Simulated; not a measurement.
# Ir2CB2Ce, LDA with spin-orbit coupling: a self-consistent calculation at fixed positions

Program: an electronic-structure code (development build), plane waves with its own PAW datasets. The cell is strained, with displaced atoms. It was generated, and needn't be a real material.

## Input

Lengths are in Å, energies in eV and positions fractional. Keys for the starting density, mixing and convergence are left out.

```yaml
crystal:
  lattice:
    - [-0.006555, 3.96977, 0.004288]
    - [3.967096, -0.006555, -0.00137]
    - [1.982113, 1.975839, -5.309249]
  atoms:
    - { symbol: Ir, position: [0.748209, 0.238998, 0.504417], spin: 1, spin_axis: [0.33026, 0.32921, -0.88462] }
    - { symbol: Ir, position: [0.262024, 0.76433, 0.485234], spin: 1, spin_axis: [0.33026, 0.32921, -0.88462] }
    - { symbol: C, position: [0.011005, 0.995569, 0.994587] }
    - { symbol: B, position: [0.139326, 0.136978, 0.705472] }
    - { symbol: B, position: [0.847312, 0.860967, 0.289374] }
    - { symbol: Ce, position: [0.490378, 0.4875, 0.009336], spin: 1, spin_axis: [0.33026, 0.32921, -0.88462] }
kpoints:
  mp_grid: { grid: [5, 5, 4], shift: [0.0, 0.5, 0.5] }
magnetization:
  noncollinear: true
  spin_orbit: true
scf:
  occupations: { method: fermi_dirac, width: 0.0599 }
hamiltonian:
  pseudopotentials: { kind: paw_fr }
  xc: lda
basis:
  ecutwfc: 420
```

## Result

- Free energy: -30336.5048 eV per cell, -5056.0841 eV per atom (its zero depends on the PAW datasets)
- Energy extrapolated to zero smearing: -30336.4724 eV per cell
- Valence electrons: 56
- k-points at the start of the run: 100
- Spin: spinor wavefunctions, with every site's spin moment under 0.01 μB

Electrons near each atom are the smooth valence density's integral over a sphere (radii in Å: Ir 1.40, C 1.06, B 1.15, Ce 1.40). The spheres may overlap, only waves up to 11 Å⁻¹ are summed, and the values aren't ionic charges.

| Atom | Electrons |
|---|---|
| Ir 1 | 16.13 |
| Ir 2 | 16.14 |
| C 3 | 3.99 |
| B 4 | 3.25 |
| B 5 | 3.23 |
| Ce 6 | 9.24 |

Long-wave Fourier components of the smooth valence density, as its integral over the cell times exp(-iG·r), in electrons:

| h k l | d, Å | Re | Im |
|---|---|---|---|
| 0 0 1 | 5.311 | -17.6 | -1.34 |
| 1 0 0 | 3.721 | -2.18 | -0.46 |
| 0 1 1 | 3.717 | -1.76 | 0.09 |
| 1 0 1 | 3.716 | -1.55 | 0.01 |
| 0 1 0 | 3.716 | 0.92 | -0.42 |
| 1 -1 0 | 2.811 | -9.88 | 0.21 |
| 1 1 1 | 2.801 | -9.85 | 0.67 |
| 0 0 2 | 2.655 | 20.8 | 0.80 |
| 1 0 -1 | 2.645 | -1.64 | -0.82 |
| 0 1 2 | 2.642 | -4.19 | 0.23 |
| 0 1 -1 | 2.641 | -5.77 | -0.38 |
| 1 0 2 | 2.639 | -2.08 | 0.10 |
| 1 -1 -1 | 2.486 | 20.3 | -1.03 |
| 1 -1 1 | 2.482 | 20.4 | -0.20 |

This state isn't known to be the ground state. An open f shell has many self-consistent states, and a run often ends in a higher one.
